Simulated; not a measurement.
# OsO3H3, PBE: a self-consistent calculation at fixed positions

Program: an electronic-structure code (development build), plane waves with its own PAW datasets. The system is an isolated atom, molecule or cluster in a periodic box.

## Input

Lengths are in Å, energies in eV and positions fractional. Keys for the starting density, mixing and convergence are left out.

```yaml
crystal:
  lattice:
    - [13.224065, 0.0, 0.0]
    - [0.0, 13.25219, 0.0]
    - [0.0, 0.0, 12.382666]
  atoms:
    - { symbol: Os, position: [0.552507014, 0.559913883, 0.406983258], spin: 2 }
    - { symbol: O, position: [0.622490077, 0.623291271, 0.540027249] }
    - { symbol: H, position: [0.593286888, 0.584610465, 0.596838362] }
    - { symbol: O, position: [0.411313055, 0.581645509, 0.410195196] }
    - { symbol: H, position: [0.377509923, 0.545550513, 0.476519698] }
    - { symbol: O, position: [0.585088979, 0.419978507, 0.403161638] }
    - { symbol: H, position: [0.560299152, 0.376708729, 0.464346417] }
kpoints:
  mp_grid: { grid: [1, 1, 1], shift: [0.0, 0.0, 0.0] }
magnetization:
  spin_polarized: true
scf:
  occupations: { method: fermi_dirac, width: 0.0253 }
hamiltonian:
  pseudopotentials: { kind: paw }
  xc: pbe
total_charge: 1
basis:
  ecutwfc: 420
```

## Result

- Free energy: -13122.3515 eV per cell, -1874.6216 eV per atom (its zero depends on the PAW datasets)
- Energy extrapolated to zero smearing: -13122.3515 eV per cell
- Valence electrons: 36
- k-points at the start of the run: 1
- Spin: collinear
- Total spin moment of the cell: about 2.0 μB

Electrons near each atom are the smooth valence density's integral over a sphere (radii in Å: Os 1.40, O 0.95, H 0.66). The spheres may overlap, only waves up to 11 Å⁻¹ are summed, and the values aren't ionic charges. The spin moments are the program's own, from other spheres that don't overlap.

| Atom | Electrons | Spin moment, μB |
|---|---|---|
| Os 1 | 14.72 | 0.87 |
| O 2 | 5.69 | 0.04 |
| H 3 | 1.08 | 0.00 |
| O 4 | 5.70 | 0.06 |
| H 5 | 0.83 | 0.01 |
| O 6 | 5.73 | 0.05 |
| H 7 | 0.93 | 0.01 |

Long-wave Fourier components of the smooth valence density, as its integral over the cell times exp(-iG·r), in electrons:

| h k l | d, Å | Re | Im |
|---|---|---|---|
| 0 1 0 | 13.252 | -30.5 | 9.83 |
| 1 0 0 | 13.224 | -30.5 | 9.10 |
| 0 0 1 | 12.383 | -30.3 | -13.1 |
| 1 1 0 | 9.361 | 24.6 | -15.3 |
| 1 -1 0 | 9.361 | 27.5 | 0.71 |
| 0 1 1 | 9.048 | 27.0 | 3.30 |
| 0 1 -1 | 9.048 | 24.1 | -20.5 |
| 1 0 1 | 9.039 | 26.8 | 4.04 |
| 1 0 -1 | 9.039 | 24.2 | -19.7 |
| 1 1 1 | 7.467 | -23.1 | 0.81 |
| 1 1 -1 | 7.467 | -17.2 | 25.4 |
| 1 -1 1 | 7.467 | -23.1 | -9.78 |
| 1 -1 -1 | 7.467 | -23.4 | 8.37 |
| 0 2 0 | 6.626 | 17.0 | -15.3 |

This state isn't known to be the ground state.
